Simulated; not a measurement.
# O8Ta2In2, PBE: a self-consistent calculation at fixed positions

Program: an electronic-structure code (development build), plane waves with its own PAW datasets. The cell is a slab in vacuum. It was generated, and needn't be a real material.

## Input

Lengths are in Å, energies in eV and positions fractional. Keys for the starting density, mixing and convergence are left out.

```yaml
crystal:
  lattice:
    - [4.971313, 0.0, 0.0]
    - [-0.224553, -5.874576, 0.0]
    - [0.0, 0.0, 19.4626773]
  atoms:
    - { symbol: O, position: [0.550686, 0.127033, 0.58303337] }
    - { symbol: O, position: [0.870804, 0.127794, 0.46933746] }
    - { symbol: O, position: [0.379161, 0.878637, 0.46877583] }
    - { symbol: O, position: [0.028779, 0.86997, 0.58232855] }
    - { symbol: O, position: [0.012211, 0.405623, 0.59626369] }
    - { symbol: O, position: [0.408294, 0.405706, 0.45631549] }
    - { symbol: O, position: [0.912743, 0.605202, 0.45491014] }
    - { symbol: O, position: [0.502876, 0.596752, 0.59701053] }
    - { symbol: Ta, position: [0.241034, 0.682765, 0.40298948] }
    - { symbol: Ta, position: [0.739749, 0.329858, 0.40779801] }
    - { symbol: In, position: [0.185941, 0.173456, 0.52781412] }
    - { symbol: In, position: [0.697988, 0.823503, 0.52647651] }
kpoints:
  mp_grid: { grid: [4, 3, 1], shift: [0.5, 0.0, 0.0] }
magnetization:
  spin_polarized: false
scf:
  occupations: { method: fermi_dirac }
hamiltonian:
  pseudopotentials: { kind: paw }
  xc: pbe
basis:
  ecutwfc: 420
```

## Result

- Free energy: -35582.8654 eV per cell, -2965.2388 eV per atom (its zero depends on the PAW datasets)
- Energy extrapolated to zero smearing: -35582.6487 eV per cell
- Valence electrons: 100
- k-points at the start of the run: 6
- Spin: not polarised

Electrons near each atom are the smooth valence density's integral over a sphere (radii in Å: O 0.95, Ta 1.40, In 1.40). The spheres may overlap, only waves up to 11 Å⁻¹ are summed, and the values aren't ionic charges.

| Atom | Electrons |
|---|---|
| O 1 | 5.39 |
| O 2 | 5.84 |
| O 3 | 5.80 |
| O 4 | 5.47 |
| O 5 | 5.23 |
| O 6 | 5.69 |
| O 7 | 5.73 |
| O 8 | 5.23 |
| Ta 9 | 11.47 |
| Ta 10 | 11.57 |
| In 11 | 11.81 |
| In 12 | 11.92 |

Long-wave Fourier components of the smooth valence density, as its integral over the cell times exp(-iG·r), in electrons:

| h k l | d, Å | Re | Im |
|---|---|---|---|
| 0 0 1 | 19.463 | -89.4 | -2.46 |
| 0 0 2 | 9.731 | 62.2 | 3.23 |
| 0 0 3 | 6.488 | -29.1 | -2.37 |
| 0 1 0 | 5.875 | -2.14 | 0.75 |
| 0 1 1 | 5.624 | 0.30 | 5.87 |
| 0 1 -1 | 5.624 | -0.68 | -6.88 |
| 0 1 2 | 5.029 | 5.26 | -11.1 |
| 0 1 -2 | 5.029 | 6.58 | 11.0 |
| 1 0 0 | 4.968 | 0.72 | 0.76 |
| 0 0 4 | 4.866 | 1.11 | 1.32 |
| 1 0 1 | 4.813 | -1.05 | -0.66 |
| 1 0 -1 | 4.813 | -0.34 | -1.07 |
| 1 0 2 | 4.425 | 1.04 | 0.64 |
| 1 0 -2 | 4.425 | 0.15 | 1.48 |

This state isn't known to be the ground state.
